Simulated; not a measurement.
# BaPtGe3, r2SCAN with spin-orbit coupling: a self-consistent calculation at fixed positions

Program: an electronic-structure code (development build), plane waves with its own PAW datasets. The cell matches entry 8102935 of the Crystallography Open Database, at 0.984 times its volume per atom.

## Input

Lengths are in Å, energies in eV and positions fractional. Keys for the starting density, mixing and convergence are left out.

```yaml
crystal:
  lattice:
    - [0.0, 4.538433, 0.0]
    - [4.538433, 0.0, 0.0]
    - [2.269216, 2.269216, -5.08883]
  atoms:
    - { symbol: Ba, position: [0.0, 0.0, 0.0] }
    - { symbol: Pt, position: [0.6479, 0.6479, 0.7042] }
    - { symbol: Ge, position: [0.4004, 0.4004, 0.1992] }
    - { symbol: Ge, position: [0.7537, 0.2537, 0.4926] }
    - { symbol: Ge, position: [0.2537, 0.7537, 0.4926] }
kpoints:
  mp_grid: { grid: [4, 4, 4], shift: [0.0, 0.0, 0.5] }
magnetization:
  noncollinear: true
  spin_orbit: true
scf:
  occupations: { method: fermi_dirac, width: 0.0259 }
hamiltonian:
  pseudopotentials: { kind: paw_fr }
  xc: r2scan
basis:
  ecutwfc: 500
```

## Result

- Free energy: -31366.8738 eV per cell, -6273.3748 eV per atom (its zero depends on the PAW datasets)
- Energy extrapolated to zero smearing: -31366.8725 eV per cell
- Valence electrons: 70
- k-points at the start of the run: 64 (the crystal's symmetry wasn't imposed)
- Spin: spinor wavefunctions, with every site's spin moment under 0.01 μB

Electrons near each atom are the smooth valence density's integral over a sphere (radii in Å: Ba 1.40, Pt 1.40, Ge 1.40). The spheres may overlap, only waves up to 11 Å⁻¹ are summed, and the values aren't ionic charges.

| Atom | Electrons |
|---|---|
| Ba 1 | 7.34 |
| Pt 2 | 17.22 |
| Ge 3 | 13.07 |
| Ge 4 | 13.07 |
| Ge 5 | 13.07 |

Long-wave Fourier components of the smooth valence density, as its integral over the cell times exp(-iG·r), in electrons:

| h k l | d, Å | Re | Im |
|---|---|---|---|
| 0 0 1 | 5.089 | -17.9 | 1.82 |
| 0 1 0 | 4.145 | -11.9 | 4.41 |
| 1 0 0 | 4.145 | -11.9 | 4.41 |
| 0 1 1 | 4.145 | -11.9 | -4.41 |
| 1 0 1 | 4.145 | -11.9 | -4.41 |
| 1 -1 0 | 3.209 | 5.28 | 0.00 |
| 1 1 1 | 3.209 | 5.28 | 0.00 |
| 0 1 -1 | 2.717 | 14.7 | -5.32 |
| 1 0 -1 | 2.717 | 14.7 | -5.32 |
| 0 1 2 | 2.717 | 14.7 | 5.32 |
| 1 0 2 | 2.717 | 14.7 | 5.32 |
| 1 1 0 | 2.715 | 21.0 | -1.58 |
| 1 -1 1 | 2.715 | 21.0 | 1.58 |
| 1 -1 -1 | 2.715 | 21.0 | -1.58 |

This state isn't known to be the ground state.
